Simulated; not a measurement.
# Cu2Ca3Zn2P4S4Ba2Cr2, PBE: a self-consistent calculation at fixed positions

Program: an electronic-structure code (development build), plane waves with its own PAW datasets. The cell is a stack of two films. It was generated, and needn't be a real material.

## Input

Lengths are in Å, energies in eV and positions fractional. Keys for the starting density, mixing and convergence are left out.

```yaml
crystal:
  lattice:
    - [3.880073, -0.011401, -0.022778]
    - [-1.949911, 3.349766, 0.048455]
    - [-0.177799, 0.334087, 30.427498]
  atoms:
    - { symbol: Cu, position: [0.869487, 0.826621, 0.181298] }
    - { symbol: Cu, position: [0.239968, 0.510232, 0.034715] }
    - { symbol: Ca, position: [0.532834, 0.104953, 0.11472] }
    - { symbol: Zn, position: [0.920285, 0.735164, 0.412487] }
    - { symbol: Zn, position: [0.241282, 0.506728, 0.349269] }
    - { symbol: P, position: [0.920262, 0.771632, 0.039887] }
    - { symbol: P, position: [0.295898, 0.450451, 0.185076] }
    - { symbol: Ca, position: [0.57871, 0.137615, 0.25949] }
    - { symbol: Ca, position: [0.546284, 0.15929, 0.501953] }
    - { symbol: P, position: [0.950998, 0.820023, 0.319916] }
    - { symbol: P, position: [0.239709, 0.495162, 0.444558] }
    - { symbol: S, position: [0.150157, 0.773545, 0.660794] }
    - { symbol: S, position: [0.810134, 0.171753, 0.87846] }
    - { symbol: S, position: [0.457606, 0.428667, 0.734717] }
    - { symbol: S, position: [0.131739, 0.809055, 0.940207] }
    - { symbol: Ba, position: [0.44554, 0.501216, 0.603336] }
    - { symbol: Ba, position: [0.220264, 0.788636, 0.808628] }
    - { symbol: Cr, position: [0.791249, 0.130561, 0.69591] }
    - { symbol: Cr, position: [0.544425, 0.466336, 0.909892] }
kpoints:
  mp_grid: { grid: [5, 5, 1], shift: [0.0, 0.5, 0.5] }
magnetization:
  spin_polarized: false
scf:
  occupations: { method: fermi_dirac }
  lower_state_search: "off"
hamiltonian:
  pseudopotentials: { kind: paw }
  xc: pbe
basis:
  ecutwfc: 420
```

## Result

- Free energy: -50632.4603 eV per cell, -2664.8663 eV per atom (its zero depends on the PAW datasets)
- Energy extrapolated to zero smearing: -50632.2098 eV per cell
- Valence electrons: 184
- k-points at the start of the run: 13
- Spin: not polarised

Electrons near each atom are the smooth valence density's integral over a sphere (radii in Å: Cu 1.40, Ca 1.40, Zn 1.40, P 1.39, S 1.32, Ba 1.40, Cr 1.40). The spheres may overlap, only waves up to 11 Å⁻¹ are summed, and the values aren't ionic charges.

| Atom | Electrons |
|---|---|
| Cu 1 | 19.19 |
| Cu 2 | 18.89 |
| Ca 3 | 8.44 |
| Zn 4 | 11.44 |
| Zn 5 | 11.41 |
| P 6 | 4.86 |
| P 7 | 5.18 |
| Ca 8 | 8.46 |
| Ca 9 | 8.48 |
| P 10 | 4.69 |
| P 11 | 4.75 |
| S 12 | 5.56 |
| S 13 | 5.56 |
| S 14 | 5.38 |
| S 15 | 5.36 |
| Ba 16 | 7.55 |
| Ba 17 | 7.46 |
| Cr 18 | 13.30 |
| Cr 19 | 13.68 |

Long-wave Fourier components of the smooth valence density, as its integral over the cell times exp(-iG·r), in electrons:

| h k l | d, Å | Re | Im |
|---|---|---|---|
| 0 0 1 | 30.420 | 15.1 | -12.5 |
| 0 0 2 | 15.210 | -3.77 | -3.79 |
| 0 0 3 | 10.140 | 8.08 | -8.70 |
| 0 0 4 | 7.605 | -10.9 | 24.5 |
| 0 0 5 | 6.084 | -2.48 | -5.74 |
| 0 0 6 | 5.070 | 9.50 | -31.1 |
| 0 0 7 | 4.346 | -7.23 | -29.9 |
| 0 0 8 | 3.803 | -21.3 | -25.5 |
| 0 0 9 | 3.380 | -15.9 | -25.9 |
| 1 -1 0 | 3.364 | 4.66 | 3.73 |
| 1 -1 -1 | 3.352 | 10.5 | 16.1 |
| 1 0 0 | 3.348 | -2.04 | -1.09 |
| 0 1 0 | 3.343 | -14.7 | 10.2 |
| 1 -1 1 | 3.336 | 2.93 | -3.57 |

This state isn't known to be the ground state.
